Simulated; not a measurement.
# YSn3, a composed functional: a self-consistent calculation at fixed positions

Program: an electronic-structure code (development build), plane waves with its own PAW datasets. The cell is a known structure type with other elements put in, at an estimated volume, with no exact symmetry. It was generated, and needn't be a real material.

## Input

Lengths are in Å, energies in eV and positions fractional. Keys for the starting density, mixing and convergence are left out.

```yaml
crystal:
  lattice:
    - [4.74851128, -0.00164834, 0.01875459]
    - [-0.00164834, 4.74432634, 0.02502849]
    - [0.01875459, 0.02502849, 4.74355725]
  atoms:
    - { symbol: "Y", position: [0.999748, 0.006928, 0.023529] }
    - { symbol: Sn, position: [0.968486, 0.494882, 0.521676] }
    - { symbol: Sn, position: [0.486753, 0.015367, 0.493689] }
    - { symbol: Sn, position: [0.501167, 0.484755, 0.977556] }
kpoints:
  mp_grid: { grid: [4, 4, 4], shift: [0.5, 0.5, 0.5] }
magnetization:
  spin_polarized: false
scf:
  occupations: { method: fermi_dirac }
  lower_state_search: "off"
hamiltonian:
  pseudopotentials: { kind: paw }
  xc: { exchange: b88, correlation: pbe }
basis:
  ecutwfc: 420
```

## Result

- Free energy: -21996.8320 eV per cell, -5499.2080 eV per atom (its zero depends on the PAW datasets)
- Energy extrapolated to zero smearing: -21996.7810 eV per cell
- Valence electrons: 53
- k-points at the start of the run: 32
- Spin: not polarised

Electrons near each atom are the smooth valence density's integral over a sphere (radii in Å: Y 1.40, Sn 1.40). The spheres may overlap, only waves up to 11 Å⁻¹ are summed, and the values aren't ionic charges.

| Atom | Electrons |
|---|---|
| Y 1 | 8.83 |
| Sn 2 | 12.23 |
| Sn 3 | 12.22 |
| Sn 4 | 12.23 |

Long-wave Fourier components of the smooth valence density, as its integral over the cell times exp(-iG·r), in electrons:

| h k l | d, Å | Re | Im |
|---|---|---|---|
| 1 0 0 | 4.748 | -3.36 | 1.32 |
| 0 1 0 | 4.744 | -3.19 | -2.79 |
| 0 0 1 | 4.743 | -3.27 | 1.42 |
| 0 1 1 | 3.372 | -3.00 | -3.66 |
| 1 0 1 | 3.369 | -3.15 | -1.52 |
| 1 -1 0 | 3.357 | -2.90 | -3.71 |
| 1 1 0 | 3.355 | -2.92 | -1.39 |
| 1 0 -1 | 3.343 | -2.61 | -0.35 |
| 0 1 -1 | 3.337 | -3.19 | 3.69 |
| 1 1 1 | 2.756 | 26.9 | 1.71 |
| 1 -1 -1 | 2.743 | 26.4 | 2.37 |
| 1 -1 1 | 2.738 | 26.9 | 1.65 |
| 1 1 -1 | 2.722 | 26.4 | 2.36 |
| 2 0 0 | 2.374 | 22.5 | 3.48 |

This state isn't known to be the ground state.
